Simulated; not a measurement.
# Lu8Na8S16, LDA: a self-consistent calculation at fixed positions

Program: an electronic-structure code (development build), plane waves with its own PAW datasets. The cell is a slab in vacuum. It was generated, and needn't be a real material.

## Input

Lengths are in Å, energies in eV and positions fractional. Keys for the starting density, mixing and convergence are left out.

```yaml
crystal:
  lattice:
    - [3.793834, 0.0, 0.0]
    - [-1.806391, -3.466645, 0.0]
    - [0.0, 0.0, 69.0035548]
  atoms:
    - { symbol: Lu, position: [0.632929, 0.354709, 0.14813106] }
    - { symbol: Lu, position: [0.004043, 0.99257, 0.24442172] }
    - { symbol: Lu, position: [0.334281, 0.641332, 0.33829827] }
    - { symbol: Lu, position: [0.674242, 0.283654, 0.43965944] }
    - { symbol: Lu, position: [0.033324, 0.826868, 0.53126264] }
    - { symbol: Lu, position: [0.422793, 0.511024, 0.63007074] }
    - { symbol: Lu, position: [0.737815, 0.142099, 0.72892872] }
    - { symbol: Lu, position: [0.109484, 0.77571, 0.82381189] }
    - { symbol: Na, position: [0.316098, 0.63734, 0.19206774] }
    - { symbol: Na, position: [0.65471, 0.261823, 0.29310198] }
    - { symbol: Na, position: [0.007398, 0.970761, 0.38676831] }
    - { symbol: Na, position: [0.343832, 0.538006, 0.48174323] }
    - { symbol: Na, position: [0.768606, 0.251806, 0.5812622] }
    - { symbol: Na, position: [0.090739, 0.853183, 0.68116154] }
    - { symbol: Na, position: [0.492941, 0.503114, 0.77817999] }
    - { symbol: Na, position: [0.796599, 0.074613, 0.87681794] }
    - { symbol: S, position: [0.062041, 0.115203, 0.16826255] }
    - { symbol: S, position: [0.368829, 0.652316, 0.26370782] }
    - { symbol: S, position: [0.648531, 0.29634, 0.36243396] }
    - { symbol: S, position: [0.03929, 0.927629, 0.45635328] }
    - { symbol: S, position: [0.471511, 0.575467, 0.55189298] }
    - { symbol: S, position: [0.766177, 0.276739, 0.65474893] }
    - { symbol: S, position: [0.151029, 0.838815, 0.75207739] }
    - { symbol: S, position: [0.494866, 0.526283, 0.84627552] }
    - { symbol: S, position: [0.315748, 0.667818, 0.12318206] }
    - { symbol: S, position: [0.683842, 0.353055, 0.22314643] }
    - { symbol: S, position: [0.015803, 0.960484, 0.31651077] }
    - { symbol: S, position: [0.369042, 0.575724, 0.41581505] }
    - { symbol: S, position: [0.675364, 0.18316, 0.5126108] }
    - { symbol: S, position: [0.016746, 0.8466, 0.60746012] }
    - { symbol: S, position: [0.427696, 0.592813, 0.7077728] }
    - { symbol: S, position: [0.802315, 0.122479, 0.80270942] }
kpoints:
  mp_grid: { grid: [5, 5, 1], shift: [0.5, 0.5, 0.0] }
magnetization:
  spin_polarized: false
scf:
  occupations: { method: fermi_dirac }
  lower_state_search: "off"
hamiltonian:
  pseudopotentials: { kind: paw }
  xc: lda
efield:
  axis: 3
  dipole_correction: true
basis:
  ecutwfc: 420
```

## Result

- Free energy: -141642.3797 eV per cell, -4426.3244 eV per atom (its zero depends on the PAW datasets)
- Energy extrapolated to zero smearing: -141642.3259 eV per cell
- Valence electrons: 368
- k-points at the start of the run: 13
- Spin: not polarised

Electrons near each atom are the smooth valence density's integral over a sphere (radii in Å: Lu 1.40, Na 1.40, S 1.32). The spheres may overlap, only waves up to 11 Å⁻¹ are summed, and the values aren't ionic charges.

| Atom | Electrons |
|---|---|
| Lu 1 | 22.96 |
| Lu 2 | 22.98 |
| Lu 3 | 22.84 |
| Lu 4 | 23.05 |
| Lu 5 | 23.10 |
| Lu 6 | 22.86 |
| Lu 7 | 22.96 |
| Lu 8 | 22.93 |
| Na 9 | 8.34 |
| Na 10 | 8.32 |
| Na 11 | 8.28 |
| Na 12 | 8.27 |
| Na 13 | 8.26 |
| Na 14 | 8.30 |
| Na 15 | 8.32 |
| Na 16 | 8.18 |
| S 17 | 5.50 |
| S 18 | 5.44 |
| S 19 | 5.32 |
| S 20 | 5.55 |
| S 21 | 5.45 |
| S 22 | 5.33 |
| S 23 | 5.36 |
| S 24 | 5.37 |
| S 25 | 5.10 |
| S 26 | 5.37 |
| S 27 | 5.41 |
| S 28 | 5.32 |
| S 29 | 5.45 |
| S 30 | 5.37 |
| S 31 | 5.43 |
| S 32 | 5.41 |

Long-wave Fourier components of the smooth valence density, as its integral over the cell times exp(-iG·r), in electrons:

| h k l | d, Å | Re | Im |
|---|---|---|---|
| 0 0 1 | 69.004 | -98.2 | -4.05 |
| 0 0 2 | 34.502 | -75.7 | -2.95 |
| 0 0 3 | 23.001 | -47.3 | -5.05 |
| 0 0 4 | 17.251 | -7.02 | -2.20 |
| 0 0 5 | 13.801 | 9.22 | 3.11 |
| 0 0 6 | 11.501 | 29.4 | 13.4 |
| 0 0 7 | 9.858 | 26.6 | 3.37 |
| 0 0 8 | 8.625 | 15.6 | 7.20 |
| 0 0 9 | 7.667 | -4.31 | -4.66 |
| 0 0 10 | 6.900 | -76.1 | -87.1 |
| 0 0 11 | 6.273 | 38.5 | 74.2 |
| 0 0 12 | 5.750 | 6.02 | 22.0 |
| 0 0 13 | 5.308 | 6.93 | 6.18 |
| 0 0 14 | 4.929 | -18.1 | -23.2 |

This state isn't known to be the ground state.
